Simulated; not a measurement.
# Cr2Ce2S4B2, a composed functional: a self-consistent calculation at fixed positions

Program: an electronic-structure code (development build), plane waves with its own PAW datasets. The cell is a known structure type with other elements put in, then strained and with its atoms displaced. It was generated, and needn't be a real material.

## Input

Lengths are in Å, energies in eV and positions fractional. Keys for the starting density, mixing and convergence are left out.

```yaml
crystal:
  lattice:
    - [-0.065552, 0.013304, 3.689029]
    - [0.05843, -7.822378, -0.028737]
    - [5.756546, -0.028599, 1.742567]
  atoms:
    - { symbol: Cr, position: [0.527506, 0.514432, 0.99175] }
    - { symbol: Cr, position: [0.965893, 0.989683, 0.005942] }
    - { symbol: Ce, position: [0.285444, 0.788221, 0.467238] }
    - { symbol: Ce, position: [0.748522, 0.202221, 0.535736] }
    - { symbol: S, position: [0.536227, 0.799387, 0.910437] }
    - { symbol: S, position: [0.469082, 0.198414, 0.084508] }
    - { symbol: B, position: [0.863263, 0.949884, 0.323117] }
    - { symbol: B, position: [0.173262, 0.056732, 0.66613] }
    - { symbol: S, position: [0.830445, 0.545085, 0.268252] }
    - { symbol: S, position: [0.104965, 0.475879, 0.746129] }
kpoints:
  mp_grid: { grid: [5, 3, 3], shift: [0.0, 0.0, 0.5] }
magnetization:
  spin_polarized: false
scf:
  occupations: { method: fermi_dirac }
  lower_state_search: "off"
hamiltonian:
  pseudopotentials: { kind: paw }
  xc: { exchange: slater, correlation: pbe }
basis:
  ecutwfc: 420
```

## Result

- Free energy: -22966.3098 eV per cell, -2296.6310 eV per atom (its zero depends on the PAW datasets)
- Energy extrapolated to zero smearing: -22966.0876 eV per cell
- Valence electrons: 82
- k-points at the start of the run: 23
- Spin: not polarised

Electrons near each atom are the smooth valence density's integral over a sphere (radii in Å: Cr 1.40, Ce 1.40, S 1.32, B 1.15). The spheres may overlap, only waves up to 11 Å⁻¹ are summed, and the values aren't ionic charges.

| Atom | Electrons |
|---|---|
| Cr 1 | 13.65 |
| Cr 2 | 13.85 |
| Ce 3 | 9.52 |
| Ce 4 | 9.58 |
| S 5 | 5.32 |
| S 6 | 5.18 |
| B 7 | 3.02 |
| B 8 | 2.91 |
| S 9 | 5.31 |
| S 10 | 5.32 |

Long-wave Fourier components of the smooth valence density, as its integral over the cell times exp(-iG·r), in electrons:

| h k l | d, Å | Re | Im |
|---|---|---|---|
| 0 1 0 | 7.822 | 3.59 | 2.78 |
| 0 0 1 | 5.786 | 12.2 | 0.40 |
| 0 1 1 | 4.682 | -1.13 | 0.41 |
| 0 1 -1 | 4.622 | -5.40 | 2.69 |
| 0 2 0 | 3.911 | 14.0 | -2.35 |
| 1 0 0 | 3.550 | -1.57 | 4.93 |
| 1 0 1 | 3.478 | -1.03 | 3.83 |
| 0 2 1 | 3.260 | 21.2 | 0.46 |
| 1 -1 0 | 3.245 | 8.74 | 1.12 |
| 0 2 -1 | 3.220 | 23.3 | -0.05 |
| 1 1 0 | 3.219 | 21.5 | -1.31 |
| 1 -1 1 | 3.181 | 20.8 | -1.66 |
| 1 1 1 | 3.175 | 8.41 | 0.61 |
| 0 0 2 | 2.893 | 21.9 | 0.52 |

This state isn't known to be the ground state.
